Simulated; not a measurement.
# Pd4Se8, PBE: a self-consistent calculation at fixed positions

Program: an electronic-structure code (development build), plane waves with its own PAW datasets. The cell is strained, with displaced atoms. It was generated, and needn't be a real material.

## Input

Lengths are in Å, energies in eV and positions fractional. Keys for the starting density, mixing and convergence are left out.

```yaml
crystal:
  lattice:
    - [5.744649, -0.000873, 0.003485]
    - [-0.000886, 5.820214, 0.000999]
    - [0.004672, 0.001322, 7.703754]
  atoms:
    - { symbol: Pd, position: [0.992585, 0.999438, 0.984225] }
    - { symbol: Pd, position: [0.499906, 0.983112, 0.511388] }
    - { symbol: Pd, position: [0.479051, 0.513, 0.966637] }
    - { symbol: Pd, position: [0.023417, 0.490581, 0.520634] }
    - { symbol: Se, position: [0.380266, 0.349916, 0.407162] }
    - { symbol: Se, position: [0.115791, 0.634308, 0.918868] }
    - { symbol: Se, position: [0.885797, 0.07972, 0.591427] }
    - { symbol: Se, position: [0.634474, 0.878084, 0.083457] }
    - { symbol: Se, position: [0.638289, 0.607333, 0.600587] }
    - { symbol: Se, position: [0.884657, 0.412378, 0.088177] }
    - { symbol: Se, position: [0.099512, 0.875048, 0.416563] }
    - { symbol: Se, position: [0.412037, 0.131583, 0.901372] }
kpoints:
  mp_grid: { grid: [3, 3, 3], shift: [0.0, 0.5, 0.0] }
magnetization:
  spin_polarized: false
scf:
  occupations: { method: fermi_dirac }
  lower_state_search: "off"
hamiltonian:
  pseudopotentials: { kind: paw }
  xc: pbe
basis:
  ecutwfc: 420
```

## Result

- Free energy: -71645.5979 eV per cell, -5970.4665 eV per atom (its zero depends on the PAW datasets)
- Energy extrapolated to zero smearing: -71645.5653 eV per cell
- Valence electrons: 200
- k-points at the start of the run: 14
- Spin: not polarised

Electrons near each atom are the smooth valence density's integral over a sphere (radii in Å: Pd 1.40, Se 1.40). The spheres may overlap, only waves up to 11 Å⁻¹ are summed, and the values aren't ionic charges.

| Atom | Electrons |
|---|---|
| Pd 1 | 17.51 |
| Pd 2 | 17.51 |
| Pd 3 | 17.62 |
| Pd 4 | 17.48 |
| Se 5 | 15.08 |
| Se 6 | 15.46 |
| Se 7 | 15.30 |
| Se 8 | 15.17 |
| Se 9 | 15.07 |
| Se 10 | 15.08 |
| Se 11 | 15.27 |
| Se 12 | 15.11 |

Long-wave Fourier components of the smooth valence density, as the integral over the cell of the density times exp(-iG·r), in electrons:

| h k l | d, Å | Re | Im |
|---|---|---|---|
| 0 0 1 | 7.704 | 0.56 | 10.3 |
| 0 1 0 | 5.820 | 1.35 | 5.24 |
| 1 0 0 | 5.745 | 2.31 | 1.60 |
| 0 1 1 | 4.645 | -5.58 | 2.24 |
| 0 1 -1 | 4.643 | -3.32 | 3.38 |
| 1 0 1 | 4.608 | -2.83 | -0.56 |
| 1 0 -1 | 4.603 | -0.76 | 5.39 |
| 1 -1 0 | 4.089 | 4.36 | -1.01 |
| 1 1 0 | 4.088 | -4.79 | 10.8 |
| 0 0 2 | 3.852 | 94.4 | 2.27 |
| 1 -1 1 | 3.613 | 4.69 | 3.56 |
| 1 1 1 | 3.613 | 9.91 | 5.65 |
| 1 -1 -1 | 3.611 | 5.84 | -0.35 |
| 1 1 -1 | 3.609 | 10.6 | -2.33 |

This state isn't known to be the ground state.
